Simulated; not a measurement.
# Tl4Pt2Sr2, PBE: a self-consistent calculation at fixed positions

Program: an electronic-structure code (development build), plane waves with its own PAW datasets. The cell is a known structure type with other elements put in, at an estimated volume. It was generated, and needn't be a real material.

## Input

Lengths are in Å, energies in eV and positions fractional. Keys for the starting density, mixing and convergence are left out.

```yaml
crystal:
  lattice:
    - [4.518108, 0.0, 0.0]
    - [2.259054, -5.531064, 0.0]
    - [0.0, 0.0, -8.188065]
  atoms:
    - { symbol: Tl, position: [0.14675, 0.7065, 0.44842] }
    - { symbol: Tl, position: [0.85325, 0.2935, 0.94842] }
    - { symbol: Tl, position: [0.85325, 0.2935, 0.55158] }
    - { symbol: Tl, position: [0.14675, 0.7065, 0.05158] }
    - { symbol: Pt, position: [0.28169, 0.43662, 0.75] }
    - { symbol: Pt, position: [0.71831, 0.56338, 0.25] }
    - { symbol: Sr, position: [0.43484, 0.13032, 0.25] }
    - { symbol: Sr, position: [0.56516, 0.86968, 0.75] }
kpoints:
  mp_grid: { grid: [4, 3, 3], shift: [0.5, 0.0, 0.0] }
magnetization:
  spin_polarized: false
scf:
  occupations: { method: methfessel_paxton, width: 0.017 }
  lower_state_search: "off"
hamiltonian:
  pseudopotentials: { kind: paw }
  xc: pbe
basis:
  ecutwfc: 420
```

## Result

- Free energy: -77914.7216 eV per cell, -9739.3402 eV per atom (its zero depends on the PAW datasets)
- Energy extrapolated to zero smearing: -77914.7216 eV per cell
- Valence electrons: 108
- k-points at the start of the run: 12
- Spin: not polarised

Electrons near each atom are the smooth valence density's integral over a sphere (radii in Å: Tl 1.40, Pt 1.40, Sr 1.40). The spheres may overlap, only waves up to 11 Å⁻¹ are summed, and the values aren't ionic charges.

| Atom | Electrons |
|---|---|
| Tl 1 | 11.36 |
| Tl 2 | 11.36 |
| Tl 3 | 11.36 |
| Tl 4 | 11.36 |
| Pt 5 | 16.95 |
| Pt 6 | 16.95 |
| Sr 7 | 8.04 |
| Sr 8 | 8.04 |

Long-wave Fourier components of the smooth valence density, as its integral over the cell times exp(-iG·r), in electrons:

| h k l | d, Å | Re | Im |
|---|---|---|---|
| 0 1 0 | 5.531 | -29.6 | 0.00 |
| 0 1 1 | 4.583 | 13.2 | 0.00 |
| 0 1 -1 | 4.583 | -13.2 | 0.00 |
| 1 0 0 | 4.183 | 5.13 | 0.00 |
| 1 1 0 | 4.183 | 5.12 | 0.00 |
| 0 0 2 | 4.094 | -11.0 | 0.00 |
| 1 0 1 | 3.725 | 12.2 | 0.00 |
| 1 0 -1 | 3.725 | -12.2 | 0.00 |
| 1 1 1 | 3.725 | -12.2 | 0.00 |
| 1 1 -1 | 3.725 | 12.2 | 0.00 |
| 0 1 2 | 3.291 | 8.33 | 0.00 |
| 0 1 -2 | 3.291 | 8.33 | 0.00 |
| 1 0 2 | 2.926 | 25.4 | 0.00 |
| 1 0 -2 | 2.926 | 25.4 | 0.00 |

This state isn't known to be the ground state.
